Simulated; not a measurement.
# Cu2Sc2H4, B3LYP: a self-consistent calculation at fixed positions

Program: an electronic-structure code (development build), plane waves with its own PAW datasets. The cell is a known structure type with other elements put in, then strained and with its atoms displaced. It was generated, and needn't be a real material.

## Input

Lengths are in Å, energies in eV and positions fractional. Keys for the starting density, mixing and convergence are left out.

```yaml
crystal:
  lattice:
    - [3.12091, 0.015805, -0.012078]
    - [-1.546767, 2.678865, 0.0173]
    - [-0.042844, 0.046126, 11.103849]
  atoms:
    - { symbol: Cu, position: [0.331256, 0.668687, 0.25105] }
    - { symbol: Cu, position: [0.663158, 0.322089, 0.7472] }
    - { symbol: Sc, position: [0.99321, 0.001813, 0.002197] }
    - { symbol: Sc, position: [0.987321, 0.991435, 0.498317] }
    - { symbol: H, position: [0.327788, 0.660507, 0.09273] }
    - { symbol: H, position: [0.661566, 0.331285, 0.592588] }
    - { symbol: H, position: [0.337168, 0.662496, 0.408755] }
    - { symbol: H, position: [0.669984, 0.336016, 0.908488] }
kpoints:
  mp_grid: { grid: [5, 5, 1], shift: [0, 0, 0] }
magnetization:
  spin_polarized: false
scf:
  occupations: { method: fermi_dirac }
hamiltonian:
  pseudopotentials: { kind: paw }
  xc: b3lyp
basis:
  ecutwfc: 420
```

## Result

The hybrid ran on the mesh above. Its free energy and density were then corrected to a 7×7×2 mesh, by adding the change that a BLYP run showed between the two meshes.

- Free energy: -17612.8860 eV per cell, -2201.6107 eV per atom (its zero depends on the PAW datasets)
- Valence electrons: 64
- k-points at the start of the run: 13
- Spin: not polarised

Electrons near each atom are the smooth valence density's integral over a sphere (radii in Å: Cu 1.40, Sc 1.40, H 0.66). The spheres may overlap, only waves up to 11 Å⁻¹ are summed, and the values aren't ionic charges.

| Atom | Electrons |
|---|---|
| Cu 1 | 18.41 |
| Cu 2 | 18.40 |
| Sc 3 | 9.63 |
| Sc 4 | 9.66 |
| H 5 | 0.74 |
| H 6 | 0.74 |
| H 7 | 0.74 |
| H 8 | 0.73 |

Long-wave Fourier components of the smooth valence density, as its integral over the cell times exp(-iG·r), in electrons:

| h k l | d, Å | Re | Im |
|---|---|---|---|
| 0 0 1 | 11.103 | -0.45 | -0.26 |
| 0 0 2 | 5.552 | -15.4 | -0.45 |
| 0 0 3 | 3.701 | 1.15 | -0.53 |
| 0 0 4 | 2.776 | 38.4 | 0.57 |
| 1 0 0 | 2.711 | -4.03 | 0.45 |
| 1 -1 0 | 2.687 | -4.77 | 0.63 |
| 0 1 0 | 2.687 | -2.96 | -0.16 |
| 1 0 -1 | 2.635 | 25.1 | 0.23 |
| 1 0 1 | 2.632 | -24.6 | -0.88 |
| 1 -1 -1 | 2.618 | -24.2 | 0.68 |
| 0 1 1 | 2.616 | 25.5 | 0.36 |
| 0 1 -1 | 2.606 | -25.2 | -0.81 |
| 1 -1 1 | 2.605 | 24.4 | -0.14 |
| 1 0 -2 | 2.438 | 22.5 | 0.75 |

This state isn't known to be the ground state.
